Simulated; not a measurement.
# Br6Yb2Dy2, r2SCAN: a self-consistent calculation at fixed positions

Program: an electronic-structure code (development build), plane waves with its own PAW datasets. The cell is a known structure type with other elements put in, at an estimated volume. It was generated, and needn't be a real material.

## Input

Lengths are in Å, energies in eV and positions fractional. Keys for the starting density, mixing and convergence are left out.

```yaml
crystal:
  lattice:
    - [4.18023, 0.0, 0.0]
    - [2.090115, -6.814877, 0.0]
    - [0.0, 0.0, -10.29936]
  atoms:
    - { symbol: Br, position: [0.088, 0.824, 0.75] }
    - { symbol: Br, position: [0.912, 0.176, 0.25] }
    - { symbol: Yb, position: [0.0, 0.0, 0.0] }
    - { symbol: Yb, position: [0.0, 0.0, 0.5] }
    - { symbol: Br, position: [0.35551, 0.28898, 0.9366] }
    - { symbol: Br, position: [0.64449, 0.71102, 0.4366] }
    - { symbol: Br, position: [0.64449, 0.71102, 0.0634] }
    - { symbol: Br, position: [0.35551, 0.28898, 0.5634] }
    - { symbol: Dy, position: [0.74853, 0.50294, 0.75] }
    - { symbol: Dy, position: [0.25147, 0.49706, 0.25] }
kpoints:
  mp_grid: { grid: [5, 3, 2], shift: [0.0, 0.5, 0.5] }
magnetization:
  spin_polarized: false
scf:
  occupations: { method: fermi_dirac }
hamiltonian:
  pseudopotentials: { kind: paw }
  xc: r2scan
basis:
  ecutwfc: 500
```

## Result

- Free energy: -65613.0229 eV per cell, -6561.3023 eV per atom (its zero depends on the PAW datasets)
- Energy extrapolated to zero smearing: -65612.6025 eV per cell
- Valence electrons: 130
- k-points at the start of the run: 8
- Spin: not polarised

Electrons near each atom are the smooth valence density's integral over a sphere (radii in Å: Br 1.40, Yb 1.40, Dy 1.40). The spheres may overlap, only waves up to 11 Å⁻¹ are summed, and the values aren't ionic charges.

| Atom | Electrons |
|---|---|
| Br 1 | 6.21 |
| Br 2 | 6.21 |
| Yb 3 | 22.11 |
| Yb 4 | 22.11 |
| Br 5 | 6.15 |
| Br 6 | 6.15 |
| Br 7 | 6.15 |
| Br 8 | 6.15 |
| Dy 9 | 17.88 |
| Dy 10 | 17.88 |

Long-wave Fourier components of the smooth valence density, as its integral over the cell times exp(-iG·r), in electrons:

| h k l | d, Å | Re | Im |
|---|---|---|---|
| 0 1 0 | 6.815 | 7.62 | 0.00 |
| 0 1 1 | 5.683 | -2.10 | 0.00 |
| 0 1 -1 | 5.683 | 2.10 | 0.00 |
| 0 0 2 | 5.150 | 12.1 | 0.00 |
| 0 1 2 | 4.109 | 61.8 | 0.00 |
| 0 1 -2 | 4.109 | 61.8 | 0.00 |
| 1 0 0 | 3.997 | 34.3 | 0.00 |
| 1 1 0 | 3.997 | 34.3 | 0.00 |
| 1 0 1 | 3.726 | -19.9 | 0.00 |
| 1 0 -1 | 3.726 | 19.9 | 0.00 |
| 1 1 1 | 3.726 | 19.9 | 0.00 |
| 1 1 -1 | 3.726 | -19.9 | 0.00 |
| 0 2 0 | 3.407 | 46.2 | 0.00 |
| 0 2 1 | 3.235 | -6.54 | 0.00 |

This state isn't known to be the ground state.
